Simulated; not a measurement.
# Cd12Lu4, r2SCAN: a self-consistent calculation at fixed positions

Program: an electronic-structure code (development build), plane waves with its own PAW datasets. The cell is a slab in vacuum. It was generated, and needn't be a real material.

## Input

Lengths are in Å, energies in eV and positions fractional. Keys for the starting density, mixing and convergence are left out.

```yaml
crystal:
  lattice:
    - [8.188393, 0.0, 0.0]
    - [0.868425, -7.996496, 0.0]
    - [0.0, 0.0, 15.584312]
  atoms:
    - { symbol: Cd, position: [0.389247, 0.571499, 0.154452] }
    - { symbol: Cd, position: [0.697746, 0.904906, 0.349979] }
    - { symbol: Cd, position: [0.927234, 0.745917, 0.031738] }
    - { symbol: Cd, position: [0.278671, 0.075517, 0.211327] }
    - { symbol: Cd, position: [0.409562, 0.216453, 0.059022] }
    - { symbol: Cd, position: [0.702063, 0.554455, 0.254903] }
    - { symbol: Cd, position: [0.905701, 0.098064, 0.137362] }
    - { symbol: Cd, position: [0.224597, 0.415908, 0.329137] }
    - { symbol: Lu, position: [0.704983, 0.449202, 0.052005] }
    - { symbol: Lu, position: [0.039042, 0.777343, 0.233243] }
    - { symbol: Lu, position: [0.622915, 0.895999, 0.141037] }
    - { symbol: Lu, position: [0.917935, 0.19468, 0.329365] }
    - { symbol: Cd, position: [0.252405, 0.889778, 0.033045] }
    - { symbol: Cd, position: [0.566501, 0.243023, 0.235077] }
    - { symbol: Cd, position: [0.060664, 0.426203, 0.13432] }
    - { symbol: Cd, position: [0.379314, 0.768941, 0.321654] }
kpoints:
  mp_grid: { grid: [3, 3, 1], shift: [0.0, 0.0, 0.0] }
magnetization:
  spin_polarized: false
scf:
  occupations: { method: fermi_dirac }
  lower_state_search: "off"
hamiltonian:
  pseudopotentials: { kind: paw }
  xc: r2scan
basis:
  ecutwfc: 500
```

## Result

- Free energy: -158187.3900 eV per cell, -9886.7119 eV per atom (its zero depends on the PAW datasets)
- Energy extrapolated to zero smearing: -158187.1635 eV per cell
- Valence electrons: 340
- k-points at the start of the run: 5
- Spin: not polarised

Electrons near each atom are the smooth valence density's integral over a sphere (radii in Å: Cd 1.40, Lu 1.40). The spheres may overlap, only waves up to 11 Å⁻¹ are summed, and the values aren't ionic charges.

| Atom | Electrons |
|---|---|
| Cd 1 | 18.74 |
| Cd 2 | 18.68 |
| Cd 3 | 18.70 |
| Cd 4 | 18.76 |
| Cd 5 | 18.71 |
| Cd 6 | 18.73 |
| Cd 7 | 18.79 |
| Cd 8 | 18.63 |
| Lu 9 | 22.64 |
| Lu 10 | 22.68 |
| Lu 11 | 22.71 |
| Lu 12 | 22.63 |
| Cd 13 | 18.62 |
| Cd 14 | 18.77 |
| Cd 15 | 18.70 |
| Cd 16 | 18.69 |

Long-wave Fourier components of the smooth valence density, as its integral over the cell times exp(-iG·r), in electrons:

| h k l | d, Å | Re | Im |
|---|---|---|---|
| 0 0 1 | 15.584 | 99.8 | -243 |
| 1 0 0 | 8.140 | -3.81 | 8.69 |
| 0 1 0 | 7.997 | 9.30 | 8.09 |
| 0 0 2 | 7.792 | -66.5 | -67.2 |
| 1 0 1 | 7.215 | 2.22 | 5.44 |
| 1 0 -1 | 7.215 | -8.29 | -3.75 |
| 0 1 1 | 7.115 | -3.29 | -1.22 |
| 0 1 -1 | 7.115 | -3.89 | 13.0 |
| 1 1 0 | 6.040 | 3.90 | 2.39 |
| 1 1 1 | 5.632 | 2.21 | -4.35 |
| 1 1 -1 | 5.632 | -4.82 | 5.06 |
| 1 0 2 | 5.629 | 3.63 | 11.0 |
| 1 0 -2 | 5.629 | 2.85 | -4.02 |
| 0 1 2 | 5.581 | -6.72 | 8.99 |

This state isn't known to be the ground state.
